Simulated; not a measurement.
# Mn2V2, r2SCAN with spin-orbit coupling: a self-consistent calculation at fixed positions

Program: an electronic-structure code (development build), plane waves with its own PAW datasets. The cell is strained, with displaced atoms. It was generated, and needn't be a real material.

## Input

Lengths are in Å, energies in eV and positions fractional. Keys for the starting density, mixing and convergence are left out.

```yaml
crystal:
  lattice:
    - [5.621635, 0.012809, -0.004166]
    - [0.006404, 2.971374, 0.062774]
    - [-0.002083, 0.062774, 2.774351]
  atoms:
    - { symbol: Mn, position: [0.00443, 0.023256, 0.999199], spin: 4.5, spin_axis: [0.52507, -0.64494, -0.55529] }
    - { symbol: Mn, position: [0.496712, 0.00233, 0.99152], spin: 4.5, spin_axis: [0.52507, -0.64494, -0.55529] }
    - { symbol: V, position: [0.236741, 0.498294, 0.509843], spin: 2, spin_axis: [0.52507, -0.64494, -0.55529] }
    - { symbol: V, position: [0.749856, 0.510539, 0.516144], spin: 2, spin_axis: [0.52507, -0.64494, -0.55529] }
kpoints:
  mp_grid: { grid: [3, 6, 6], shift: [0.0, 0.5, 0.0] }
magnetization:
  noncollinear: true
  spin_orbit: true
scf:
  occupations: { method: fermi_dirac }
hamiltonian:
  pseudopotentials: { kind: paw_fr }
  xc: r2scan
basis:
  ecutwfc: 500
```

## Result

- Free energy: -13638.5626 eV per cell, -3409.6406 eV per atom (its zero depends on the PAW datasets)
- Energy extrapolated to zero smearing: -13638.5291 eV per cell
- Valence electrons: 56
- k-points at the start of the run: 108
- Spin: spinor wavefunctions
- Total spin moment of the cell: about (0.1, -0.2, -0.2) μB

Electrons near each atom are the smooth valence density's integral over a sphere (radii in Å: Mn 1.40, V 1.40). The spheres may overlap, only waves up to 11 Å⁻¹ are summed, and the values aren't ionic charges. The spin moments are the program's own, under a smooth weight round each atom that overlaps its neighbours', so an atom can show some of a neighbour's spin and they needn't add up to the total.

| Atom | Electrons | Spin moment (x, y, z), μB |
|---|---|---|
| Mn 1 | 15.28 | 0.65, -0.80, -0.69 |
| Mn 2 | 15.12 | 0.82, -1.01, -0.87 |
| V 3 | 12.84 | -0.58, 0.71, 0.61 |
| V 4 | 12.75 | -0.62, 0.76, 0.65 |

Long-wave Fourier components of the smooth valence density, as its integral over the cell times exp(-iG·r), in electrons:

| h k l | d, Å | Re | Im |
|---|---|---|---|
| 1 0 0 | 5.622 | 0.93 | -0.61 |
| 0 1 0 | 2.969 | 4.08 | -1.22 |
| 2 0 0 | 2.811 | 4.19 | -1.49 |
| 0 0 1 | 2.772 | 4.13 | 1.87 |
| 1 1 0 | 2.630 | -1.34 | -1.73 |
| 1 -1 0 | 2.621 | -0.09 | 0.80 |
| 1 0 -1 | 2.488 | -0.30 | -0.04 |
| 1 0 1 | 2.485 | -0.84 | -0.84 |
| 0 1 1 | 2.072 | 27.0 | -2.07 |
| 2 1 0 | 2.046 | 26.5 | -0.67 |
| 2 -1 0 | 2.037 | 26.5 | 2.40 |
| 0 1 -1 | 1.984 | 25.7 | -1.01 |
| 2 0 -1 | 1.975 | 25.6 | 1.30 |
| 2 0 1 | 1.972 | 25.6 | 0.35 |

This state isn't known to be the ground state.
